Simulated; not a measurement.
# TbO4BrSb2, r2SCAN: a self-consistent calculation at fixed positions

Program: an electronic-structure code (development build), plane waves with its own PAW datasets. The cell is a known structure type with other elements put in, then strained and with its atoms displaced. It was generated, and needn't be a real material.

## Input

Lengths are in Å, energies in eV and positions fractional. Keys for the starting density, mixing and convergence are left out.

```yaml
crystal:
  lattice:
    - [3.71149, 0.061928, -0.132944]
    - [0.061928, 3.772012, 0.048785]
    - [-0.313751, 0.115134, 9.24197]
  atoms:
    - { symbol: Tb, position: [0.002971, 0.996918, 0.004973], spin: 6.0 }
    - { symbol: O, position: [0.506696, 0.007416, 0.850615] }
    - { symbol: O, position: [0.011647, 0.5079, 0.846967] }
    - { symbol: O, position: [0.506083, 0.019592, 0.158503] }
    - { symbol: O, position: [0.979509, 0.489962, 0.154422] }
    - { symbol: Br, position: [0.994542, 0.004524, 0.497947] }
    - { symbol: Sb, position: [0.500901, 0.503504, 0.725338] }
    - { symbol: Sb, position: [0.503954, 0.504857, 0.272689] }
kpoints:
  mp_grid: { grid: [5, 5, 2], shift: [0.0, 0.0, 0.0] }
magnetization:
  spin_polarized: true
scf:
  occupations: { method: fermi_dirac, width: 0.0457 }
hamiltonian:
  pseudopotentials: { kind: paw }
  xc: r2scan
basis:
  ecutwfc: 500
```

## Result

- Free energy: -28028.4675 eV per cell, -3503.5584 eV per atom (its zero depends on the PAW datasets)
- Energy extrapolated to zero smearing: -28028.4639 eV per cell
- Valence electrons: 80
- k-points at the start of the run: 26
- Spin: collinear
- Total spin moment of the cell: about 6.0 μB

Electrons near each atom are the smooth valence density's integral over a sphere (radii in Å: Tb 1.40, O 0.95, Br 1.40, Sb 1.40). The spheres may overlap, only waves up to 11 Å⁻¹ are summed, and the values aren't ionic charges. The spin moments are the program's own, from other spheres that don't overlap.

| Atom | Electrons | Spin moment, μB |
|---|---|---|
| Tb 1 | 16.84 | 5.90 |
| O 2 | 5.75 | 0.01 |
| O 3 | 5.75 | 0.00 |
| O 4 | 5.78 | 0.01 |
| O 5 | 5.77 | 0.00 |
| Br 6 | 6.11 | 0.00 |
| Sb 7 | 12.94 | 0.00 |
| Sb 8 | 13.01 | 0.00 |

Long-wave Fourier components of the smooth valence density, as its integral over the cell times exp(-iG·r), in electrons:

| h k l | d, Å | Re | Im |
|---|---|---|---|
| 0 0 1 | 9.222 | 20.4 | -0.87 |
| 0 0 2 | 4.611 | -9.74 | -0.78 |
| 0 1 0 | 3.769 | -3.00 | -0.24 |
| 1 0 0 | 3.703 | -3.05 | 0.87 |
| 1 0 -1 | 3.523 | 11.2 | 0.24 |
| 0 1 1 | 3.523 | 11.5 | -0.79 |
| 0 1 -1 | 3.457 | 12.8 | 0.30 |
| 1 0 1 | 3.356 | 13.0 | -0.27 |
| 0 0 3 | 3.074 | -1.42 | -0.18 |
| 1 0 -2 | 2.992 | 30.3 | 0.00 |
| 0 1 2 | 2.958 | 29.9 | -0.26 |
| 0 1 -2 | 2.880 | 30.7 | 0.27 |
| 1 0 2 | 2.793 | 29.9 | -1.12 |
| 1 1 0 | 2.688 | 12.2 | 0.12 |

This state isn't known to be the ground state. An open f shell has many self-consistent states, and a run often ends in a higher one.
